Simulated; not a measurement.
# Li6Dy2H4, PBE: a self-consistent calculation at fixed positions

Program: an electronic-structure code (development build), plane waves with its own PAW datasets. The cell is a known structure type with other elements put in, at an estimated volume. It was generated, and needn't be a real material.

## Input

Lengths are in Å, energies in eV and positions fractional. Keys for the starting density, mixing and convergence are left out.

```yaml
crystal:
  lattice:
    - [1.94875005, 3.37533125, 0.0]
    - [-3.89750011, 6.7506625, 0.0]
    - [0.0, 0.0, 6.18452507]
  atoms:
    - { symbol: Li, position: [0.3333, 0.1667, 0.648] }
    - { symbol: Li, position: [0.3333, 0.6667, 0.648] }
    - { symbol: Li, position: [0.6667, 0.3333, 0.352] }
    - { symbol: Li, position: [0.6667, 0.8333, 0.352] }
    - { symbol: Li, position: [0.0, 0.0, 0.5] }
    - { symbol: Li, position: [0.0, 0.5, 0.5] }
    - { symbol: Dy, position: [0.0, 0.0, 0.0], spin: 5.0 }
    - { symbol: Dy, position: [0.0, 0.5, 0.0], spin: 5.0 }
    - { symbol: H, position: [0.3333, 0.1667, 0.24792] }
    - { symbol: H, position: [0.3333, 0.6667, 0.24792] }
    - { symbol: H, position: [0.6667, 0.3333, 0.75208] }
    - { symbol: H, position: [0.6667, 0.8333, 0.75208] }
kpoints:
  mp_grid: { grid: [5, 3, 3], shift: [0.5, 0.5, 0.0] }
magnetization:
  spin_polarized: true
scf:
  occupations: { method: fermi_dirac, width: 0.0222 }
hamiltonian:
  pseudopotentials: { kind: paw }
  xc: pbe
basis:
  ecutwfc: 420
```

## Result

- Free energy: -22499.5709 eV per cell, -1874.9642 eV per atom (its zero depends on the PAW datasets)
- Energy extrapolated to zero smearing: -22499.5561 eV per cell
- Valence electrons: 62
- k-points at the start of the run: 23
- Spin: collinear
- Total spin moment of the cell: about 9.6 μB

Electrons near each atom are the smooth valence density's integral over a sphere (radii in Å: Li 1.40, Dy 1.40, H 0.66). The spheres may overlap, only waves up to 11 Å⁻¹ are summed, and the values aren't ionic charges. The spin moments are the program's own, from other spheres that don't overlap.

| Atom | Electrons | Spin moment, μB |
|---|---|---|
| Li 1 | 2.75 | 0.01 |
| Li 2 | 2.75 | 0.01 |
| Li 3 | 2.75 | 0.01 |
| Li 4 | 2.75 | 0.01 |
| Li 5 | 2.78 | 0.00 |
| Li 6 | 2.78 | 0.00 |
| Dy 7 | 17.79 | 4.58 |
| Dy 8 | 17.79 | 4.58 |
| H 9 | 0.55 | -0.01 |
| H 10 | 0.55 | -0.01 |
| H 11 | 0.55 | -0.01 |
| H 12 | 0.55 | -0.01 |

Long-wave Fourier components of the smooth valence density, as its integral over the cell times exp(-iG·r), in electrons:

| h k l | d, Å | Re | Im |
|---|---|---|---|
| 0 0 1 | 6.184 | 23.8 | 0.00 |
| 0 2 0 | 3.375 | 25.6 | 0.00 |
| 1 0 0 | 3.375 | 25.6 | 0.00 |
| 1 2 0 | 3.375 | 25.7 | 0.00 |
| 0 0 2 | 3.092 | 24.5 | 0.00 |
| 0 2 1 | 2.963 | 26.2 | 0.00 |
| 0 2 -1 | 2.963 | 20.8 | 0.00 |
| 1 0 1 | 2.963 | 26.2 | 0.00 |
| 1 0 -1 | 2.963 | 20.7 | 0.00 |
| 1 2 1 | 2.963 | 20.8 | 0.00 |
| 1 2 -1 | 2.963 | 26.2 | 0.00 |
| 0 2 2 | 2.280 | 19.8 | 0.00 |
| 0 2 -2 | 2.280 | 30.3 | 0.00 |
| 1 0 2 | 2.280 | 19.9 | 0.00 |

This state isn't known to be the ground state. An open f shell has many self-consistent states, and a run often ends in a higher one.
